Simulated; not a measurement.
# RbAlF4, a composed functional: a self-consistent calculation at fixed positions

Program: an electronic-structure code (development build), plane waves with its own PAW datasets. The cell is strained, with displaced atoms. It was generated, and needn't be a real material.

## Input

Lengths are in Å, energies in eV and positions fractional. Keys for the starting density, mixing and convergence are left out.

```yaml
crystal:
  lattice:
    - [3.497489, 0.134366, -0.103214]
    - [0.134366, 3.627236, 0.003786]
    - [-0.177903, 0.006526, 6.104368]
  atoms:
    - { symbol: Rb, position: [0.521138, 0.493241, 0.501589] }
    - { symbol: Al, position: [0.041578, 0.97259, 0.984407] }
    - { symbol: F, position: [0.499589, 0.986611, 0.988693] }
    - { symbol: F, position: [0.997151, 0.495027, 0.012735] }
    - { symbol: F, position: [0.987525, 0.02493, 0.259] }
    - { symbol: F, position: [0.996281, 0.006486, 0.733974] }
kpoints:
  mp_grid: { grid: [3, 3, 2], shift: [0, 0, 0] }
magnetization:
  spin_polarized: false
scf:
  occupations: { method: methfessel_paxton, width: 0.1104 }
hamiltonian:
  pseudopotentials: { kind: paw }
  xc:
    exchange: pbe
    correlation: pbe
    exx: { coeff: 0.455, omega: 0.317 }
basis:
  ecutwfc: 420
```

## Result

The hybrid ran on the mesh above. Its free energy and density were then corrected to a 5×5×3 mesh, by adding the change that a PBE run showed between the two meshes.

- Free energy: -7050.2820 eV per cell, -1175.0470 eV per atom (its zero depends on the PAW datasets)
- Valence electrons: 40
- k-points at the start of the run: 10
- Spin: not polarised

Electrons near each atom are the smooth valence density's integral over a sphere (radii in Å: Rb 1.40, Al 1.40, F 0.96). The spheres may overlap, only waves up to 11 Å⁻¹ are summed, and the values aren't ionic charges.

| Atom | Electrons |
|---|---|
| Rb 1 | 7.47 |
| Al 2 | 6.94 |
| F 3 | 6.95 |
| F 4 | 6.89 |
| F 5 | 6.87 |
| F 6 | 6.94 |

Long-wave Fourier components of the smooth valence density, as its integral over the cell times exp(-iG·r), in electrons:

| h k l | d, Å | Re | Im |
|---|---|---|---|
| 0 0 1 | 6.096 | 6.97 | 0.11 |
| 0 1 0 | 3.619 | 7.66 | -0.95 |
| 1 0 0 | 3.486 | 7.71 | 1.15 |
| 0 1 1 | 3.120 | 3.22 | 1.55 |
| 1 0 -1 | 3.106 | 3.54 | 0.19 |
| 0 1 -1 | 3.105 | 4.61 | -0.25 |
| 0 0 2 | 3.048 | 4.61 | -0.56 |
| 1 0 1 | 2.952 | 3.85 | -1.47 |
| 1 1 0 | 2.611 | 3.64 | -1.54 |
| 1 1 -1 | 2.436 | -13.1 | -0.49 |
| 1 -1 0 | 2.421 | 2.94 | 1.27 |
| 1 1 1 | 2.366 | -13.2 | -0.29 |
| 1 0 -2 | 2.365 | -12.2 | 1.64 |
| 0 1 2 | 2.338 | -12.0 | 2.19 |

This state isn't known to be the ground state.
